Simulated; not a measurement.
# PbScCl3, r2SCAN: a self-consistent calculation at fixed positions

Program: an electronic-structure code (development build), plane waves with its own PAW datasets. The cell is a known structure type with other elements put in, at an estimated volume. It was generated, and needn't be a real material.

## Input

Lengths are in Å, energies in eV and positions fractional. Keys for the starting density, mixing and convergence are left out.

```yaml
crystal:
  lattice:
    - [5.260623, 0.0, 0.0]
    - [0.0, 5.260623, 0.0]
    - [0.0, 0.0, 5.260623]
  atoms:
    - { symbol: Pb, position: [0.5, 0.5, 0.5] }
    - { symbol: Sc, position: [0.0, 0.0, 0.0] }
    - { symbol: Cl, position: [0.5, 0.5, 0.0] }
    - { symbol: Cl, position: [0.0, 0.5, 0.5] }
    - { symbol: Cl, position: [0.5, 0.0, 0.5] }
kpoints:
  mp_grid: { grid: [4, 4, 4], shift: [0.0, 0.0, 0.0] }
magnetization:
  spin_polarized: false
scf:
  occupations: { method: cold, width: 0.2403 }
  lower_state_search: "off"
hamiltonian:
  pseudopotentials: { kind: paw }
  xc: r2scan
basis:
  ecutwfc: 500
```

## Result

- Free energy: -17314.0405 eV per cell, -3462.8081 eV per atom (its zero depends on the PAW datasets)
- Energy extrapolated to zero smearing: -17313.9947 eV per cell
- Valence electrons: 46
- k-points at the start of the run: 10
- Spin: not polarised

Electrons near each atom are the smooth valence density's integral over a sphere (radii in Å: Pb 1.40, Sc 1.40, Cl 1.28). The spheres may overlap, only waves up to 11 Å⁻¹ are summed, and the values aren't ionic charges.

| Atom | Electrons |
|---|---|
| Pb 1 | 12.06 |
| Sc 2 | 9.19 |
| Cl 3 | 6.27 |
| Cl 4 | 6.27 |
| Cl 5 | 6.27 |

Long-wave Fourier components of the smooth valence density, as its integral over the cell times exp(-iG·r), in electrons:

| h k l | d, Å | Re | Im |
|---|---|---|---|
| 0 0 1 | 5.261 | -7.99 | 0.00 |
| 0 1 0 | 5.261 | -7.99 | 0.00 |
| 1 0 0 | 5.261 | -7.99 | 0.00 |
| 0 1 1 | 3.720 | 11.7 | 0.00 |
| 0 1 -1 | 3.720 | 11.7 | 0.00 |
| 1 0 1 | 3.720 | 11.7 | 0.00 |
| 1 0 -1 | 3.720 | 11.7 | 0.00 |
| 1 1 0 | 3.720 | 11.7 | 0.00 |
| 1 -1 0 | 3.720 | 11.7 | 0.00 |
| 1 1 1 | 3.037 | 9.52 | 0.00 |
| 1 1 -1 | 3.037 | 9.52 | 0.00 |
| 1 -1 1 | 3.037 | 9.52 | 0.00 |
| 1 -1 -1 | 3.037 | 9.52 | 0.00 |
| 0 0 2 | 2.630 | 20.8 | 0.00 |

This state isn't known to be the ground state.
